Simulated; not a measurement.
# Ba4O12Pb4, BLYP: a self-consistent calculation at fixed positions

Program: an electronic-structure code (development build), plane waves with its own PAW datasets. The cell is strained, with displaced atoms. It was generated, and needn't be a real material.

## Input

Lengths are in Å, energies in eV and positions fractional. Keys for the starting density, mixing and convergence are left out.

```yaml
crystal:
  lattice:
    - [3.24412, 4.457376, 3.258278]
    - [5.986636, -8.567506, 0.011525]
    - [3.067247, 4.34027, -2.919326]
  atoms:
    - { symbol: Ba, position: [0.6175, 0.376257, 0.634217] }
    - { symbol: Ba, position: [0.126847, 0.871867, 0.120893] }
    - { symbol: Ba, position: [0.878232, 0.123001, 0.867499] }
    - { symbol: Ba, position: [0.382704, 0.622335, 0.368946] }
    - { symbol: O, position: [0.362433, 0.146722, 0.861479] }
    - { symbol: O, position: [0.864002, 0.637583, 0.355401] }
    - { symbol: O, position: [0.871736, 0.110115, 0.403405] }
    - { symbol: O, position: [0.385181, 0.600973, 0.879293] }
    - { symbol: O, position: [0.149153, 0.364671, 0.637063] }
    - { symbol: O, position: [0.642319, 0.857222, 0.139758] }
    - { symbol: O, position: [0.597794, 0.390405, 0.121446] }
    - { symbol: O, position: [0.116767, 0.89158, 0.604903] }
    - { symbol: O, position: [0.067101, 0.377192, 0.187059] }
    - { symbol: O, position: [0.557523, 0.87567, 0.684966] }
    - { symbol: O, position: [0.42788, 0.124933, 0.319292] }
    - { symbol: O, position: [0.935984, 0.620105, 0.813181] }
    - { symbol: Pb, position: [0.502503, 0.004099, 0.495871] }
    - { symbol: Pb, position: [0.012758, 0.505098, 0.995506] }
    - { symbol: Pb, position: [0.236947, 0.247806, 0.252627] }
    - { symbol: Pb, position: [0.742024, 0.742836, 0.750214] }
kpoints:
  mp_grid: { grid: [4, 2, 4], shift: [0.0, 0.0, 0.5] }
magnetization:
  spin_polarized: false
scf:
  occupations: { method: fermi_dirac }
  lower_state_search: "off"
hamiltonian:
  pseudopotentials: { kind: paw }
  xc: blyp
basis:
  ecutwfc: 420
```

## Result

- Free energy: -78447.8052 eV per cell, -3922.3903 eV per atom (its zero depends on the PAW datasets)
- Energy extrapolated to zero smearing: -78447.7708 eV per cell
- Valence electrons: 168
- k-points at the start of the run: 16
- Spin: not polarised

Electrons near each atom are the smooth valence density's integral over a sphere (radii in Å: Ba 1.40, O 0.95, Pb 1.40). The spheres may overlap, only waves up to 11 Å⁻¹ are summed, and the values aren't ionic charges.

| Atom | Electrons |
|---|---|
| Ba 1 | 7.36 |
| Ba 2 | 7.35 |
| Ba 3 | 7.34 |
| Ba 4 | 7.35 |
| O 5 | 5.66 |
| O 6 | 5.66 |
| O 7 | 5.62 |
| O 8 | 5.65 |
| O 9 | 5.65 |
| O 10 | 5.64 |
| O 11 | 5.57 |
| O 12 | 5.58 |
| O 13 | 5.62 |
| O 14 | 5.60 |
| O 15 | 5.62 |
| O 16 | 5.63 |
| Pb 17 | 12.17 |
| Pb 18 | 12.21 |
| Pb 19 | 12.14 |
| Pb 20 | 12.07 |

Long-wave Fourier components of the smooth valence density, as its integral over the cell times exp(-iG·r), in electrons:

| h k l | d, Å | Re | Im |
|---|---|---|---|
| 0 1 0 | 9.856 | -1.43 | -0.23 |
| 1 0 0 | 5.443 | -1.04 | -1.77 |
| 1 -1 1 | 5.305 | 0.54 | 0.00 |
| 0 0 1 | 5.125 | -0.93 | 0.53 |
| 1 -1 0 | 5.114 | 0.74 | 1.08 |
| 1 0 1 | 5.097 | 0.83 | -1.79 |
| 0 1 -1 | 4.942 | -1.35 | 1.98 |
| 0 2 0 | 4.928 | 1.37 | -2.13 |
| 1 1 0 | 4.478 | -36.7 | 1.26 |
| 1 -2 1 | 4.337 | 34.8 | 1.16 |
| 0 1 1 | 4.234 | -36.3 | 0.32 |
| 1 1 1 | 4.015 | -0.45 | 1.82 |
| 1 -2 0 | 3.975 | -2.03 | 0.17 |
| 0 2 -1 | 3.941 | -1.52 | -0.43 |

This state isn't known to be the ground state.
